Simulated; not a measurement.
# Pt7Bi16, a composed functional: a self-consistent calculation at fixed positions

Program: an electronic-structure code (development build), plane waves with its own PAW datasets. The cell is a crystal's, with a point defect. It was generated, and needn't be a real material.

## Input

Lengths are in Å, energies in eV and positions fractional. Keys for the starting density, mixing and convergence are left out.

```yaml
crystal:
  lattice:
    - [13.606996, -0.029432, 0.485844]
    - [-0.014716, 6.302849, 0.16704]
    - [0.242922, 0.16704, 6.670998]
  atoms:
    - { symbol: Pt, position: [0.012814, 0.041325, 0.992128] }
    - { symbol: Pt, position: [0.509167, 0.969204, 0.95987] }
    - { symbol: Pt, position: [0.254374, 0.017843, 0.507154] }
    - { symbol: Pt, position: [0.778046, 0.055255, 0.508365] }
    - { symbol: Pt, position: [0.268153, 0.410656, 0.99819] }
    - { symbol: Pt, position: [0.752409, 0.43698, 0.004681] }
    - { symbol: Pt, position: [0.999441, 0.458588, 0.503184] }
    - { symbol: Bi, position: [0.16355, 0.376084, 0.367986] }
    - { symbol: Bi, position: [0.683409, 0.40996, 0.315644] }
    - { symbol: Bi, position: [0.063791, 0.677666, 0.89988] }
    - { symbol: Bi, position: [0.574008, 0.663467, 0.883901] }
    - { symbol: Bi, position: [0.417395, 0.093452, 0.582181] }
    - { symbol: Bi, position: [0.939255, 0.068321, 0.597907] }
    - { symbol: Bi, position: [0.283002, 0.88155, 0.158191] }
    - { symbol: Bi, position: [0.806934, 0.899052, 0.059218] }
    - { symbol: Bi, position: [0.333361, 0.598282, 0.602466] }
    - { symbol: Bi, position: [0.810109, 0.650387, 0.587605] }
    - { symbol: Bi, position: [0.452442, 0.357129, 0.093071] }
    - { symbol: Bi, position: [0.955241, 0.400976, 0.090197] }
    - { symbol: Bi, position: [0.06003, 0.8276, 0.380614] }
    - { symbol: Bi, position: [0.536533, 0.843825, 0.390839] }
    - { symbol: Bi, position: [0.191697, 0.133032, 0.900514] }
    - { symbol: Bi, position: [0.679276, 0.129128, 0.880764] }
kpoints:
  mp_grid: { grid: [2, 3, 3], shift: [0.5, 0.5, 0.0] }
magnetization:
  spin_polarized: false
scf:
  occupations: { method: fermi_dirac }
  lower_state_search: "off"
hamiltonian:
  pseudopotentials: { kind: paw }
  xc: { exchange: slater, correlation: lda }
basis:
  ecutwfc: 420
```

## Result

- Free energy: -279075.1722 eV per cell, -12133.7031 eV per atom (its zero depends on the PAW datasets)
- Energy extrapolated to zero smearing: -279074.9920 eV per cell
- Valence electrons: 366
- k-points at the start of the run: 9
- Spin: not polarised

Electrons near each atom are the smooth valence density's integral over a sphere (radii in Å: Pt 1.40, Bi 1.40). The spheres may overlap, only waves up to 11 Å⁻¹ are summed, and the values aren't ionic charges.

| Atom | Electrons |
|---|---|
| Pt 1 | 17.35 |
| Pt 2 | 17.50 |
| Pt 3 | 17.34 |
| Pt 4 | 17.24 |
| Pt 5 | 17.44 |
| Pt 6 | 17.55 |
| Pt 7 | 17.30 |
| Bi 8 | 13.09 |
| Bi 9 | 13.25 |
| Bi 10 | 13.14 |
| Bi 11 | 13.34 |
| Bi 12 | 13.19 |
| Bi 13 | 13.31 |
| Bi 14 | 13.02 |
| Bi 15 | 12.94 |
| Bi 16 | 12.81 |
| Bi 17 | 12.92 |
| Bi 18 | 12.97 |
| Bi 19 | 13.15 |
| Bi 20 | 13.09 |
| Bi 21 | 12.93 |
| Bi 22 | 13.55 |
| Bi 23 | 13.32 |

Long-wave Fourier components of the smooth valence density, as its integral over the cell times exp(-iG·r), in electrons:

| h k l | d, Å | Re | Im |
|---|---|---|---|
| 1 0 0 | 13.580 | 19.8 | -3.02 |
| 2 0 0 | 6.790 | -9.72 | 0.35 |
| 0 0 1 | 6.651 | 19.9 | -0.56 |
| 0 1 0 | 6.297 | 22.2 | -13.2 |
| 1 0 1 | 6.151 | -21.6 | 3.09 |
| 1 0 -1 | 5.810 | -10.5 | 11.0 |
| 1 -1 0 | 5.728 | -6.41 | 1.86 |
| 1 1 0 | 5.697 | -14.1 | -12.0 |
| 2 0 1 | 4.933 | -0.48 | -19.1 |
| 0 1 1 | 4.696 | -15.2 | 1.24 |
| 2 -1 0 | 4.634 | 4.06 | -14.5 |
| 2 1 0 | 4.600 | 11.5 | 27.0 |
| 2 0 -1 | 4.589 | 15.3 | -24.3 |
| 3 0 0 | 4.527 | 13.4 | -6.08 |

This state isn't known to be the ground state.
